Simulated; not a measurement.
# Sr2Cu3B2O2, r2SCAN: a self-consistent calculation at fixed positions

Program: an electronic-structure code (development build), plane waves with its own PAW datasets. The cell is a known structure type with other elements put in, at an estimated volume. It was generated, and needn't be a real material.

## Input

Lengths are in Å, energies in eV and positions fractional. Keys for the starting density, mixing and convergence are left out.

```yaml
crystal:
  lattice:
    - [0.0, 3.68054543, 0.0]
    - [3.68054543, 0.0, 0.0]
    - [1.84027272, 1.84027272, -8.55233929]
  atoms:
    - { symbol: Sr, position: [0.5921, 0.5921, 0.8158] }
    - { symbol: Sr, position: [0.4079, 0.4079, 0.1842] }
    - { symbol: Cu, position: [0.0, 0.0, 0.0] }
    - { symbol: B, position: [0.171, 0.171, 0.658] }
    - { symbol: B, position: [0.829, 0.829, 0.342] }
    - { symbol: Cu, position: [0.25, 0.75, 0.5] }
    - { symbol: Cu, position: [0.75, 0.25, 0.5] }
    - { symbol: O, position: [0.0, 0.5, 0.0] }
    - { symbol: O, position: [0.5, 0.0, 0.0] }
kpoints:
  mp_grid: { grid: [5, 5, 2], shift: [0.5, 0.5, 0.0] }
magnetization:
  spin_polarized: false
scf:
  occupations: { method: fermi_dirac, width: 0.0169 }
  lower_state_search: "off"
hamiltonian:
  pseudopotentials: { kind: paw }
  xc: r2scan
basis:
  ecutwfc: 500
```

## Result

- Free energy: -28453.6302 eV per cell, -3161.5145 eV per atom (its zero depends on the PAW datasets)
- Energy extrapolated to zero smearing: -28453.6258 eV per cell
- Valence electrons: 95
- k-points at the start of the run: 18
- Spin: not polarised

Electrons near each atom are the smooth valence density's integral over a sphere (radii in Å: Sr 1.40, Cu 1.40, B 1.15, O 0.95). The spheres may overlap, only waves up to 11 Å⁻¹ are summed, and the values aren't ionic charges.

| Atom | Electrons |
|---|---|
| Sr 1 | 8.27 |
| Sr 2 | 8.27 |
| Cu 3 | 20.05 |
| B 4 | 2.50 |
| B 5 | 2.50 |
| Cu 6 | 18.80 |
| Cu 7 | 18.80 |
| O 8 | 5.85 |
| O 9 | 5.85 |

Long-wave Fourier components of the smooth valence density, as its integral over the cell times exp(-iG·r), in electrons:

| h k l | d, Å | Re | Im |
|---|---|---|---|
| 0 0 1 | 8.552 | -2.50 | 0.00 |
| 0 0 2 | 4.276 | 49.4 | 0.00 |
| 0 1 0 | 3.598 | 7.67 | 0.00 |
| 0 1 1 | 3.598 | 7.67 | 0.00 |
| 1 0 0 | 3.598 | 7.67 | 0.00 |
| 1 0 1 | 3.598 | 7.67 | 0.00 |
| 0 1 2 | 3.092 | 13.5 | 0.00 |
| 0 1 -1 | 3.092 | 13.5 | 0.00 |
| 1 0 2 | 3.092 | 13.5 | 0.00 |
| 1 0 -1 | 3.092 | 13.5 | 0.00 |
| 0 0 3 | 2.851 | -11.3 | 0.00 |
| 1 1 1 | 2.603 | -12.0 | 0.00 |
| 1 -1 0 | 2.603 | -12.0 | 0.00 |
| 0 1 3 | 2.506 | 21.3 | 0.00 |

This state isn't known to be the ground state.
